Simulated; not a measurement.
# Bi2Ag2Rh2, a composed functional: a self-consistent calculation at fixed positions

Program: an electronic-structure code (development build), plane waves with its own PAW datasets. The cell is a known structure type with other elements put in, at an estimated volume. It was generated, and needn't be a real material.

## Input

Lengths are in Å, energies in eV and positions fractional. Keys for the starting density, mixing and convergence are left out.

```yaml
crystal:
  lattice:
    - [4.477539, 0.0, 0.0]
    - [-2.238769, 3.877666, 0.0]
    - [0.0, 0.0, 7.472357]
  atoms:
    - { symbol: Bi, position: [0.3333, 0.6667, 0.25] }
    - { symbol: Bi, position: [0.6666, 0.3333, 0.75] }
    - { symbol: Ag, position: [0.3333, 0.6667, 0.75] }
    - { symbol: Ag, position: [0.6666, 0.3333, 0.25] }
    - { symbol: Rh, position: [0.0, 0.0, 0.0] }
    - { symbol: Rh, position: [0.0, 0.0, 0.5] }
kpoints:
  mp_grid: { grid: [5, 5, 3], shift: [0.0, 0.0, 0.5] }
magnetization:
  spin_polarized: false
scf:
  occupations: { method: fermi_dirac }
  lower_state_search: "off"
hamiltonian:
  pseudopotentials: { kind: paw }
  xc: { exchange: r2scan, correlation: pbe }
basis:
  ecutwfc: 500
```

## Result

- Free energy: -52851.3408 eV per cell, -8808.5568 eV per atom (its zero depends on the PAW datasets)
- Energy extrapolated to zero smearing: -52851.2889 eV per cell
- Valence electrons: 102
- k-points at the start of the run: 18
- Spin: not polarised

Electrons near each atom are the smooth valence density's integral over a sphere (radii in Å: Bi 1.40, Ag 1.40, Rh 1.40). The spheres may overlap, only waves up to 11 Å⁻¹ are summed, and the values aren't ionic charges.

| Atom | Electrons |
|---|---|
| Bi 1 | 12.93 |
| Bi 2 | 12.93 |
| Ag 3 | 18.26 |
| Ag 4 | 18.26 |
| Rh 5 | 15.92 |
| Rh 6 | 15.92 |

Long-wave Fourier components of the smooth valence density, as its integral over the cell times exp(-iG·r), in electrons:

| h k l | d, Å | Re | Im |
|---|---|---|---|
| 0 1 0 | 3.878 | 1.02 | 0.00 |
| 1 0 0 | 3.878 | 1.01 | -0.01 |
| 1 -1 0 | 3.878 | 1.01 | -0.01 |
| 0 0 2 | 3.736 | -22.9 | 0.00 |
| 0 1 1 | 3.442 | -8.33 | 0.00 |
| 0 1 -1 | 3.442 | 8.33 | 0.00 |
| 1 0 1 | 3.442 | 8.33 | 0.00 |
| 1 0 -1 | 3.442 | -8.33 | 0.00 |
| 1 -1 1 | 3.442 | -8.33 | 0.00 |
| 1 -1 -1 | 3.442 | 8.33 | 0.00 |
| 0 1 2 | 2.691 | 37.9 | 0.00 |
| 0 1 -2 | 2.691 | 37.9 | 0.00 |
| 1 0 2 | 2.691 | 37.9 | 0.01 |
| 1 0 -2 | 2.691 | 37.9 | 0.01 |

This state isn't known to be the ground state.
